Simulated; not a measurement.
# NiO5P2, a composed functional: a self-consistent calculation at fixed positions

Program: an electronic-structure code (development build), plane waves with its own PAW datasets. The system is an isolated atom, molecule or cluster in a periodic box.

## Input

Lengths are in Å, energies in eV and positions fractional. Keys for the starting density, mixing and convergence are left out.

```yaml
crystal:
  lattice:
    - [13.076816, 0.0, 0.0]
    - [0.0, 11.484952, 0.0]
    - [0.0, 0.0, 12.84343]
  atoms:
    - { symbol: Ni, position: [0.339454676, 0.58356846, 0.606369687], spin: 2 }
    - { symbol: O, position: [0.349898834, 0.451111092, 0.500228198] }
    - { symbol: P, position: [0.436433098, 0.386504549, 0.457638467] }
    - { symbol: O, position: [0.478716033, 0.391550113, 0.345623104] }
    - { symbol: O, position: [0.536835683, 0.408505602, 0.535310188] }
    - { symbol: P, position: [0.582003296, 0.522578087, 0.5753995] }
    - { symbol: O, position: [0.496841942, 0.613495451, 0.611030084] }
    - { symbol: O, position: [0.660545324, 0.492420141, 0.654376896] }
kpoints:
  mp_grid: { grid: [1, 1, 1], shift: [0.0, 0.0, 0.0] }
magnetization:
  spin_polarized: true
scf:
  occupations: { method: fermi_dirac }
hamiltonian:
  pseudopotentials: { kind: paw }
  xc: { exchange: b88, correlation: lda }
basis:
  ecutwfc: 420
```

## Result

- Free energy: -10305.4068 eV per cell, -1288.1758 eV per atom (its zero depends on the PAW datasets)
- Energy extrapolated to zero smearing: -10305.3556 eV per cell
- Valence electrons: 58
- k-points at the start of the run: 1
- Spin: collinear
- Total spin moment of the cell: about 2.0 μB

Electrons near each atom are the smooth valence density's integral over a sphere (radii in Å: Ni 1.38, O 0.95, P 1.39). The spheres may overlap, only waves up to 11 Å⁻¹ are summed, and the values aren't ionic charges. The spin moments are the program's own, from other spheres that don't overlap.

| Atom | Electrons | Spin moment, μB |
|---|---|---|
| Ni 1 | 16.98 | 1.02 |
| O 2 | 5.92 | 0.06 |
| P 3 | 8.01 | 0.03 |
| O 4 | 5.72 | 0.08 |
| O 5 | 6.02 | 0.01 |
| P 6 | 8.24 | 0.03 |
| O 7 | 5.75 | 0.09 |
| O 8 | 5.80 | 0.07 |

Long-wave Fourier components of the smooth valence density, as its integral over the cell times exp(-iG·r), in electrons:

| h k l | d, Å | Re | Im |
|---|---|---|---|
| 1 0 0 | 13.077 | -42.0 | -13.4 |
| 0 0 1 | 12.843 | -45.2 | 16.8 |
| 0 1 0 | 11.485 | -48.7 | 1.15 |
| 1 0 1 | 9.163 | 35.2 | 3.14 |
| 1 0 -1 | 9.163 | 30.5 | 21.3 |
| 1 1 0 | 8.629 | 39.5 | 12.3 |
| 1 -1 0 | 8.629 | 29.6 | 9.18 |
| 0 1 1 | 8.561 | 27.0 | -15.6 |
| 0 1 -1 | 8.561 | 48.8 | 14.8 |
| 1 1 1 | 7.163 | -23.9 | 2.01 |
| 1 1 -1 | 7.163 | -37.4 | -25.1 |
| 1 -1 1 | 7.163 | -33.4 | -5.55 |
| 1 -1 -1 | 7.163 | -13.6 | -11.6 |
| 2 0 0 | 6.538 | 9.52 | 13.9 |

This state isn't known to be the ground state.
